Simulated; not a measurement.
# GeO5F, revPBE0: a self-consistent calculation at fixed positions

Program: an electronic-structure code (development build), plane waves with its own PAW datasets. The system is an isolated atom, molecule or cluster in a periodic box.

## Input

Lengths are in Å, energies in eV and positions fractional. Keys for the starting density, mixing and convergence are left out.

```yaml
crystal:
  lattice:
    - [13.195567, 0.0, 0.0]
    - [0.0, 13.122551, 0.0]
    - [0.0, 0.0, 13.259019]
  atoms:
    - { symbol: Ge, position: [0.497728067, 0.507318335, 0.490901397] }
    - { symbol: O, position: [0.55397973, 0.597408112, 0.428765845] }
    - { symbol: O, position: [0.568733686, 0.553301522, 0.601551772] }
    - { symbol: O, position: [0.467535912, 0.402591888, 0.573785147] }
    - { symbol: O, position: [0.440516067, 0.464378767, 0.398448228] }
    - { symbol: O, position: [0.599635793, 0.42737574, 0.464537094] }
    - { symbol: F, position: [0.400364207, 0.567394891, 0.52950517] }
kpoints:
  mp_grid: { grid: [1, 1, 1], shift: [0, 0, 0] }
magnetization:
  spin_polarized: true
scf:
  occupations: { method: fermi_dirac, width: 0.0156 }
hamiltonian:
  pseudopotentials: { kind: paw }
  xc: revpbe0
basis:
  ecutwfc: 420
```

## Result

- Free energy: -7927.4768 eV per cell, -1132.4967 eV per atom (its zero depends on the PAW datasets)
- Valence electrons: 51
- k-points at the start of the run: 1
- Spin: collinear
- Total spin moment of the cell: about 7.0 μB

Electrons near each atom are the smooth valence density's integral over a sphere (radii in Å: Ge 1.40, O 0.95, F 0.96). The spheres may overlap, only waves up to 11 Å⁻¹ are summed, and the values aren't ionic charges. The spin moments are the program's own, from other spheres that don't overlap.

| Atom | Electrons | Spin moment, μB |
|---|---|---|
| Ge 1 | 18.22 | -0.01 |
| O 2 | 5.50 | 1.00 |
| O 3 | 5.25 | 1.36 |
| O 4 | 5.29 | 1.28 |
| O 5 | 5.63 | 0.87 |
| O 6 | 5.39 | 1.14 |
| F 7 | 6.94 | 0.04 |

Long-wave Fourier components of the smooth valence density, as its integral over the cell times exp(-iG·r), in electrons:

| h k l | d, Å | Re | Im |
|---|---|---|---|
| 0 0 1 | 13.259 | -46.2 | -0.80 |
| 1 0 0 | 13.196 | -46.1 | 0.22 |
| 0 1 0 | 13.123 | -46.1 | 1.53 |
| 1 0 1 | 9.353 | 41.9 | 0.70 |
| 1 0 -1 | 9.353 | 41.5 | -0.82 |
| 0 1 1 | 9.327 | 41.7 | -0.56 |
| 0 1 -1 | 9.327 | 41.8 | -2.32 |
| 1 1 0 | 9.305 | 41.9 | -1.19 |
| 1 -1 0 | 9.305 | 41.5 | 1.25 |
| 1 1 1 | 7.616 | -38.4 | 0.15 |
| 1 1 -1 | 7.616 | -38.2 | 1.88 |
| 1 -1 1 | 7.616 | -36.9 | -2.14 |
| 1 -1 -1 | 7.616 | -37.6 | -0.48 |
| 0 0 2 | 6.630 | 33.8 | 1.43 |

This state isn't known to be the ground state.
